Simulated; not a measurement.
# Mg2ZnTe4, PBE: a self-consistent calculation at fixed positions

Program: an electronic-structure code (development build), plane waves with its own PAW datasets. The cell is a known structure type with other elements put in, then strained and with its atoms displaced. It was generated, and needn't be a real material.

## Input

Lengths are in Å, energies in eV and positions fractional. Keys for the starting density, mixing and convergence are left out.

```yaml
crystal:
  lattice:
    - [-0.007855, 6.014378, -0.02681]
    - [5.940333, -0.007855, 0.011121]
    - [2.954913, 3.030565, -6.121678]
  atoms:
    - { symbol: Mg, position: [0.490565, 0.47652, 0.04088] }
    - { symbol: Zn, position: [0.977399, 0.020273, 0.990802] }
    - { symbol: Mg, position: [0.732275, 0.230534, 0.52455] }
    - { symbol: Te, position: [0.368599, 0.365566, 0.757837] }
    - { symbol: Te, position: [0.588334, 0.132774, 0.265904] }
    - { symbol: Te, position: [0.848527, 0.8629, 0.746052] }
    - { symbol: Te, position: [0.098265, 0.581142, 0.256083] }
kpoints:
  mp_grid: { grid: [4, 4, 3], shift: [0.5, 0.5, 0.0] }
magnetization:
  spin_polarized: false
scf:
  occupations: { method: fermi_dirac }
  lower_state_search: "off"
hamiltonian:
  pseudopotentials: { kind: paw }
  xc: pbe
basis:
  ecutwfc: 420
```

## Result

- Free energy: -35087.0828 eV per cell, -5012.4404 eV per atom (its zero depends on the PAW datasets)
- Energy extrapolated to zero smearing: -35086.9806 eV per cell
- Valence electrons: 96
- k-points at the start of the run: 24
- Spin: not polarised

Electrons near each atom are the smooth valence density's integral over a sphere (radii in Å: Mg 1.40, Zn 1.40, Te 1.40). The spheres may overlap, only waves up to 11 Å⁻¹ are summed, and the values aren't ionic charges.

| Atom | Electrons |
|---|---|
| Mg 1 | 9.45 |
| Zn 2 | 11.15 |
| Mg 3 | 9.42 |
| Te 4 | 14.19 |
| Te 5 | 14.26 |
| Te 6 | 14.22 |
| Te 7 | 14.20 |

Long-wave Fourier components of the smooth valence density, as its integral over the cell times exp(-iG·r), in electrons:

| h k l | d, Å | Re | Im |
|---|---|---|---|
| 0 0 1 | 6.114 | 8.99 | -0.21 |
| 1 0 1 | 5.416 | -0.29 | -6.89 |
| 1 0 0 | 5.378 | -0.97 | 9.91 |
| 0 1 0 | 5.351 | 0.08 | -14.4 |
| 0 1 1 | 5.335 | -2.44 | 11.4 |
| 1 -1 0 | 4.232 | 9.80 | 0.82 |
| 1 1 1 | 4.221 | 9.13 | 1.58 |
| 1 -1 1 | 3.494 | 22.3 | 41.2 |
| 1 1 2 | 3.479 | 30.4 | -42.9 |
| 1 1 0 | 3.468 | 13.7 | 44.1 |
| 1 -1 -1 | 3.465 | 27.9 | -37.2 |
| 1 0 2 | 3.388 | 5.11 | 10.5 |
| 0 1 -1 | 3.367 | 1.76 | 0.52 |
| 1 0 -1 | 3.360 | 5.15 | -8.95 |

This state isn't known to be the ground state.
